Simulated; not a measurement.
# RhSn4, a composed functional: a self-consistent calculation at fixed positions

Program: an electronic-structure code (development build), plane waves with its own PAW datasets. The cell is a crystal's, with a point defect. It was generated, and needn't be a real material.

## Input

Lengths are in Å, energies in eV and positions fractional. Keys for the starting density, mixing and convergence are left out.

```yaml
crystal:
  lattice:
    - [-3.138999, 3.090223, 2.808621]
    - [3.112012, -3.13146, 2.824777]
    - [3.159557, 3.152018, -2.855375]
  atoms:
    - { symbol: Rh, position: [0.218238, 0.220773, 0.935972] }
    - { symbol: Sn, position: [0.663298, 0.180036, 0.832701] }
    - { symbol: Sn, position: [0.233289, 0.423517, 0.551798] }
    - { symbol: Sn, position: [0.30819, 0.841706, 0.127389] }
    - { symbol: Sn, position: [0.812862, 0.62414, 0.451907] }
kpoints:
  mp_grid: { grid: [3, 3, 2], shift: [0, 0, 0] }
magnetization:
  spin_polarized: false
scf:
  occupations: { method: fermi_dirac }
hamiltonian:
  pseudopotentials: { kind: paw }
  xc: { preset: r2scan0, exx: 0.192 }
basis:
  ecutwfc: 500
```

## Result

The hybrid ran on the mesh above. Its free energy and density were then corrected to a 4×4×4 mesh, by adding the change that an r2SCAN run showed between the two meshes.

- Free energy: -30568.1027 eV per cell, -6113.6205 eV per atom (its zero depends on the PAW datasets)
- Valence electrons: 73
- k-points at the start of the run: 10
- Spin: not polarised

Electrons near each atom are the smooth valence density's integral over a sphere (radii in Å: Rh 1.40, Sn 1.40). The spheres may overlap, only waves up to 11 Å⁻¹ are summed, and the values aren't ionic charges.

| Atom | Electrons |
|---|---|
| Rh 1 | 16.55 |
| Sn 2 | 12.31 |
| Sn 3 | 12.32 |
| Sn 4 | 12.27 |
| Sn 5 | 12.30 |

Long-wave Fourier components of the smooth valence density, as the integral over the cell of the density times exp(-iG·r), in electrons:

| h k l | d, Å | Re | Im |
|---|---|---|---|
| 0 0 1 | 4.438 | 5.09 | 7.22 |
| 1 -1 0 | 4.410 | 0.73 | -3.05 |
| 0 1 -1 | 4.213 | 0.85 | -13.1 |
| 1 0 -1 | 4.211 | -4.26 | -12.0 |
| 0 1 0 | 4.171 | -3.96 | -11.3 |
| 1 0 0 | 4.151 | -1.29 | -14.6 |
| 1 -1 -1 | 3.136 | -0.11 | -4.56 |
| 1 -1 1 | 3.121 | -10.9 | 1.60 |
| 1 1 -1 | 2.816 | 18.8 | -5.39 |
| 1 0 -2 | 2.529 | 18.8 | -10.9 |
| 0 1 -2 | 2.526 | -22.3 | -2.59 |
| 1 -2 1 | 2.507 | 15.6 | 12.3 |
| 2 -1 -1 | 2.505 | -21.8 | -7.88 |
| 1 -2 0 | 2.502 | -16.9 | 5.41 |

This state isn't known to be the ground state.
